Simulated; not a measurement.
# Dy2S4NdBaMn2O5, a composed functional: a self-consistent calculation at fixed positions

Program: an electronic-structure code (development build), plane waves with its own PAW datasets. The cell is a stack of two films. It was generated, and needn't be a real material.

## Input

Lengths are in Å, energies in eV and positions fractional. Keys for the starting density, mixing and convergence are left out.

```yaml
crystal:
  lattice:
    - [3.940635, -0.094211, 0.033675]
    - [-0.094063, 4.25091, 0.082209]
    - [0.141227, 0.345319, 17.103882]
  atoms:
    - { symbol: Dy, position: [0.627829, 0.503016, 0.190662] }
    - { symbol: Dy, position: [0.157736, 0.027497, 0.407469] }
    - { symbol: S, position: [0.669326, 0.428899, 0.369681] }
    - { symbol: S, position: [0.16468, 0.002684, 0.228147] }
    - { symbol: S, position: [0.18194, 0.467859, 0.059138] }
    - { symbol: S, position: [0.660944, 0.955, 0.058392] }
    - { symbol: Nd, position: [0.684272, 0.995185, 0.549301] }
    - { symbol: Ba, position: [0.649753, 0.998924, 0.801479] }
    - { symbol: Mn, position: [0.096445, 0.431973, 0.900156] }
    - { symbol: Mn, position: [0.133998, 0.491436, 0.65662] }
    - { symbol: O, position: [0.235858, 0.431436, 0.785848] }
    - { symbol: O, position: [0.12109, 0.944571, 0.923449] }
    - { symbol: O, position: [0.16677, 0.939274, 0.64436] }
    - { symbol: O, position: [0.585364, 0.509232, 0.922122] }
    - { symbol: O, position: [0.636367, 0.32562, 0.633185] }
kpoints:
  mp_grid: { grid: [5, 4, 1], shift: [0.5, 0.5, 0.5] }
magnetization:
  spin_polarized: false
scf:
  occupations: { method: fermi_dirac }
  lower_state_search: "off"
hamiltonian:
  pseudopotentials: { kind: paw }
  xc: { exchange: slater, correlation: lyp }
basis:
  ecutwfc: 420
```

## Result

- Free energy: -47174.0225 eV per cell, -3144.9348 eV per atom (its zero depends on the PAW datasets)
- Energy extrapolated to zero smearing: -47172.8530 eV per cell
- Valence electrons: 148
- k-points at the start of the run: 10
- Spin: not polarised

Electrons near each atom are the smooth valence density's integral over a sphere (radii in Å: Dy 1.40, S 1.32, Nd 1.40, Ba 1.40, Mn 1.40, O 0.95). The spheres may overlap, only waves up to 11 Å⁻¹ are summed, and the values aren't ionic charges.

| Atom | Electrons |
|---|---|
| Dy 1 | 17.77 |
| Dy 2 | 17.96 |
| S 3 | 5.24 |
| S 4 | 5.18 |
| S 5 | 4.91 |
| S 6 | 4.83 |
| Nd 7 | 11.71 |
| Ba 8 | 7.37 |
| Mn 9 | 14.54 |
| Mn 10 | 14.45 |
| O 11 | 5.50 |
| O 12 | 5.38 |
| O 13 | 5.52 |
| O 14 | 5.43 |
| O 15 | 5.58 |

Long-wave Fourier components of the smooth valence density, as its integral over the cell times exp(-iG·r), in electrons:

| h k l | d, Å | Re | Im |
|---|---|---|---|
| 0 0 1 | 17.092 | -3.38 | 11.3 |
| 0 0 2 | 8.546 | -2.29 | 0.17 |
| 0 0 3 | 5.697 | -2.44 | 15.7 |
| 0 0 4 | 4.273 | -33.2 | 31.2 |
| 0 1 0 | 4.245 | -10.7 | -12.1 |
| 0 1 1 | 4.159 | -22.8 | -3.53 |
| 0 1 -1 | 4.082 | -30.6 | 9.83 |
| 1 0 0 | 3.937 | 7.54 | -12.0 |
| 0 1 2 | 3.864 | 25.6 | 14.5 |
| 1 0 1 | 3.852 | 9.50 | 15.5 |
| 1 0 -1 | 3.821 | -16.6 | -9.58 |
| 0 1 -2 | 3.742 | 15.3 | -12.0 |
| 1 0 2 | 3.601 | 23.5 | 13.5 |
| 1 0 -2 | 3.551 | -9.47 | -15.1 |

This state isn't known to be the ground state.
